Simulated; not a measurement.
# Mg4Ni4Ge4, PBE: a self-consistent calculation at fixed positions

Program: an electronic-structure code (development build), plane waves with its own PAW datasets. The cell is disordered. It was generated, and needn't be a real material.

## Input

Lengths are in Å, energies in eV and positions fractional. Keys for the starting density, mixing and convergence are left out.

```yaml
crystal:
  lattice:
    - [5.919525, 0.5525, -1.043456]
    - [0.42702, 6.02315, 0.273386]
    - [0.77804, 0.378398, 5.491135]
  atoms:
    - { symbol: Mg, position: [0.949078, 0.574627, 0.01421] }
    - { symbol: Mg, position: [0.535839, 0.953651, 0.714437] }
    - { symbol: Mg, position: [0.632751, 0.293106, 0.256452] }
    - { symbol: Mg, position: [0.9672, 0.163764, 0.60243] }
    - { symbol: Ni, position: [0.824723, 0.640836, 0.546814] }
    - { symbol: Ni, position: [0.257016, 0.245731, 0.922343] }
    - { symbol: Ni, position: [0.610011, 0.373418, 0.782777] }
    - { symbol: Ni, position: [0.278102, 0.002243, 0.319391] }
    - { symbol: Ge, position: [0.35239, 0.658257, 0.108362] }
    - { symbol: Ge, position: [0.658359, 0.878601, 0.170906] }
    - { symbol: Ge, position: [0.27658, 0.408841, 0.489175] }
    - { symbol: Ge, position: [0.18344, 0.755293, 0.680353] }
kpoints:
  mp_grid: { grid: [3, 3, 3], shift: [0.5, 0.0, 0.0] }
magnetization:
  spin_polarized: false
scf:
  occupations: { method: fermi_dirac }
  lower_state_search: "off"
hamiltonian:
  pseudopotentials: { kind: paw }
  xc: pbe
basis:
  ecutwfc: 420
```

## Result

- Free energy: -48232.0155 eV per cell, -4019.3346 eV per atom (its zero depends on the PAW datasets)
- Energy extrapolated to zero smearing: -48231.9009 eV per cell
- Valence electrons: 168
- k-points at the start of the run: 14
- Spin: not polarised

Electrons near each atom are the smooth valence density's integral over a sphere (radii in Å: Mg 1.40, Ni 1.38, Ge 1.40). The spheres may overlap, only waves up to 11 Å⁻¹ are summed, and the values aren't ionic charges.

| Atom | Electrons |
|---|---|
| Mg 1 | 9.19 |
| Mg 2 | 9.20 |
| Mg 3 | 9.19 |
| Mg 4 | 9.20 |
| Ni 5 | 17.54 |
| Ni 6 | 17.57 |
| Ni 7 | 17.56 |
| Ni 8 | 17.67 |
| Ge 9 | 13.17 |
| Ge 10 | 13.10 |
| Ge 11 | 13.15 |
| Ge 12 | 13.21 |

Long-wave Fourier components of the smooth valence density, as its integral over the cell times exp(-iG·r), in electrons:

| h k l | d, Å | Re | Im |
|---|---|---|---|
| 1 0 0 | 5.959 | -17.8 | -17.6 |
| 0 1 0 | 5.924 | -10.2 | -0.68 |
| 0 0 1 | 5.511 | -7.42 | 9.73 |
| 1 1 0 | 4.577 | -15.5 | -1.71 |
| 0 1 1 | 4.321 | 8.41 | -22.8 |
| 1 0 -1 | 4.144 | -7.97 | -13.1 |
| 1 0 1 | 3.955 | -18.8 | 3.34 |
| 1 -1 0 | 3.905 | 1.80 | -21.5 |
| 0 1 -1 | 3.800 | -13.4 | 10.4 |
| 1 1 1 | 3.635 | -9.63 | 11.5 |
| 1 1 -1 | 3.417 | 5.46 | -2.21 |
| 1 -1 -1 | 3.375 | -12.6 | 7.11 |
| 1 -1 1 | 3.026 | 7.84 | 12.3 |
| 2 0 0 | 2.979 | -36.0 | -3.09 |

This state isn't known to be the ground state.
